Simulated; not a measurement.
# Al2Cd2Sb2F2Sn, r2SCAN: a self-consistent calculation at fixed positions

Program: an electronic-structure code (development build), plane waves with its own PAW datasets. The cell is a crystal's, with a point defect. It was generated, and needn't be a real material.

## Input

Lengths are in Å, energies in eV and positions fractional. Keys for the starting density, mixing and convergence are left out.

```yaml
crystal:
  lattice:
    - [4.507416, -0.01578, -0.012112]
    - [-0.01578, 4.512315, 0.010028]
    - [-0.025762, 0.021329, 9.495132]
  atoms:
    - { symbol: Al, position: [0.217995, 0.225259, 0.360684] }
    - { symbol: Al, position: [0.749298, 0.727156, 0.649121] }
    - { symbol: Cd, position: [0.273621, 0.742398, 0.013556] }
    - { symbol: Cd, position: [0.757088, 0.214536, 0.99201] }
    - { symbol: Sb, position: [0.257337, 0.25293, 0.806187] }
    - { symbol: Sb, position: [0.7508, 0.759251, 0.197545] }
    - { symbol: F, position: [0.239656, 0.769769, 0.498375] }
    - { symbol: F, position: [0.757321, 0.233424, 0.487965] }
    - { symbol: Sn, position: [0.762755, 0.260952, 0.302981] }
kpoints:
  mp_grid: { grid: [4, 4, 2], shift: [0.0, 0.0, 0.0] }
magnetization:
  spin_polarized: false
scf:
  occupations: { method: fermi_dirac }
  lower_state_search: "off"
hamiltonian:
  pseudopotentials: { kind: paw }
  xc: r2scan
basis:
  ecutwfc: 500
```

## Result

- Free energy: -38265.7970 eV per cell, -4251.7552 eV per atom (its zero depends on the PAW datasets)
- Energy extrapolated to zero smearing: -38265.7809 eV per cell
- Valence electrons: 104
- k-points at the start of the run: 20
- Spin: not polarised

Electrons near each atom are the smooth valence density's integral over a sphere (radii in Å: Al 1.40, Cd 1.40, Sb 1.40, F 0.96, Sn 1.40). The spheres may overlap, only waves up to 11 Å⁻¹ are summed, and the values aren't ionic charges.

| Atom | Electrons |
|---|---|
| Al 1 | 2.31 |
| Al 2 | 1.50 |
| Cd 3 | 18.77 |
| Cd 4 | 18.82 |
| Sb 5 | 13.09 |
| Sb 6 | 13.52 |
| F 7 | 6.64 |
| F 8 | 6.88 |
| Sn 9 | 13.59 |

Long-wave Fourier components of the smooth valence density, as its integral over the cell times exp(-iG·r), in electrons:

| h k l | d, Å | Re | Im |
|---|---|---|---|
| 0 0 1 | 9.495 | 26.5 | -13.5 |
| 0 0 2 | 4.747 | 18.1 | 7.19 |
| 0 1 0 | 4.512 | 4.02 | -10.2 |
| 1 0 0 | 4.507 | -0.38 | 10.6 |
| 0 1 1 | 4.082 | 12.8 | 3.15 |
| 1 0 -1 | 4.080 | -29.6 | -1.93 |
| 0 1 -1 | 4.068 | -9.38 | 3.54 |
| 1 0 1 | 4.063 | 23.9 | -4.45 |
| 0 1 2 | 3.278 | 27.2 | 6.80 |
| 1 0 -2 | 3.278 | -4.44 | -7.83 |
| 0 1 -2 | 3.263 | -19.2 | 7.09 |
| 1 0 2 | 3.260 | 2.17 | -6.38 |
| 1 -1 0 | 3.200 | -27.3 | 6.54 |
| 1 1 0 | 3.178 | 27.8 | 0.74 |

This state isn't known to be the ground state.
